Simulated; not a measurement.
# SCNH2, LDA: a self-consistent calculation at fixed positions

Program: an electronic-structure code (development build), plane waves with its own PAW datasets. The system is an isolated atom, molecule or cluster in a periodic box.

## Input

Lengths are in Å, energies in eV and positions fractional. Keys for the starting density, mixing and convergence are left out.

```yaml
crystal:
  lattice:
    - [17.218572, 0.0, 0.0]
    - [0.0, 17.218572, 0.0]
    - [0.0, 0.0, 17.218572]
  atoms:
    - { symbol: S, position: [0.5, 0.5, 0.5] }
    - { symbol: C, position: [0.590934172, 0.5, 0.537357287] }
    - { symbol: "N", position: [0.653249697, 0.5, 0.562957552] }
    - { symbol: H, position: [0.465773413, 0.559282187, 0.528121715] }
    - { symbol: H, position: [0.465773413, 0.440717813, 0.528121715] }
kpoints:
  mp_grid: { grid: [1, 1, 1], shift: [0.0, 0.0, 0.0] }
magnetization:
  spin_polarized: true
scf:
  occupations: { method: fermi_dirac }
hamiltonian:
  pseudopotentials: { kind: paw }
  xc: lda
basis:
  ecutwfc: 420
```

## Result

- Free energy: -1511.4599 eV per cell, -302.2920 eV per atom (its zero depends on the PAW datasets)
- Energy extrapolated to zero smearing: -1511.4127 eV per cell
- Valence electrons: 17
- k-points at the start of the run: 1
- Spin: collinear
- Total spin moment of the cell: about -1.0 μB

Electrons near each atom are the smooth valence density's integral over a sphere (radii in Å: S 1.32, C 1.06, N 1.02, H 0.66). The spheres may overlap, only waves up to 11 Å⁻¹ are summed, and the values aren't ionic charges. The spin moments are the program's own, from other spheres that don't overlap.

| Atom | Electrons | Spin moment, μB |
|---|---|---|
| S 1 | 6.17 | -0.03 |
| C 2 | 4.86 | -0.02 |
| N 3 | 5.21 | -0.10 |
| H 4 | 0.83 | -0.04 |
| H 5 | 0.83 | -0.04 |

Long-wave Fourier components of the smooth valence density, as its integral over the cell times exp(-iG·r), in electrons:

| h k l | d, Å | Re | Im |
|---|---|---|---|
| 0 0 1 | 17.219 | -16.1 | 3.24 |
| 0 1 0 | 17.219 | -16.5 | 0.00 |
| 1 0 0 | 17.219 | -13.7 | 6.04 |
| 0 1 1 | 12.175 | 15.7 | -3.16 |
| 0 1 -1 | 12.175 | 15.7 | 3.16 |
| 1 0 1 | 12.175 | 11.0 | -7.72 |
| 1 0 -1 | 12.175 | 15.2 | -3.40 |
| 1 1 0 | 12.175 | 13.3 | -5.97 |
| 1 -1 0 | 12.175 | 13.3 | -5.97 |
| 1 1 1 | 9.941 | -10.7 | 7.60 |
| 1 1 -1 | 9.941 | -14.8 | 3.39 |
| 1 -1 1 | 9.941 | -10.7 | 7.60 |
| 1 -1 -1 | 9.941 | -14.8 | 3.39 |
| 0 0 2 | 8.609 | 13.7 | -5.81 |

This state isn't known to be the ground state.
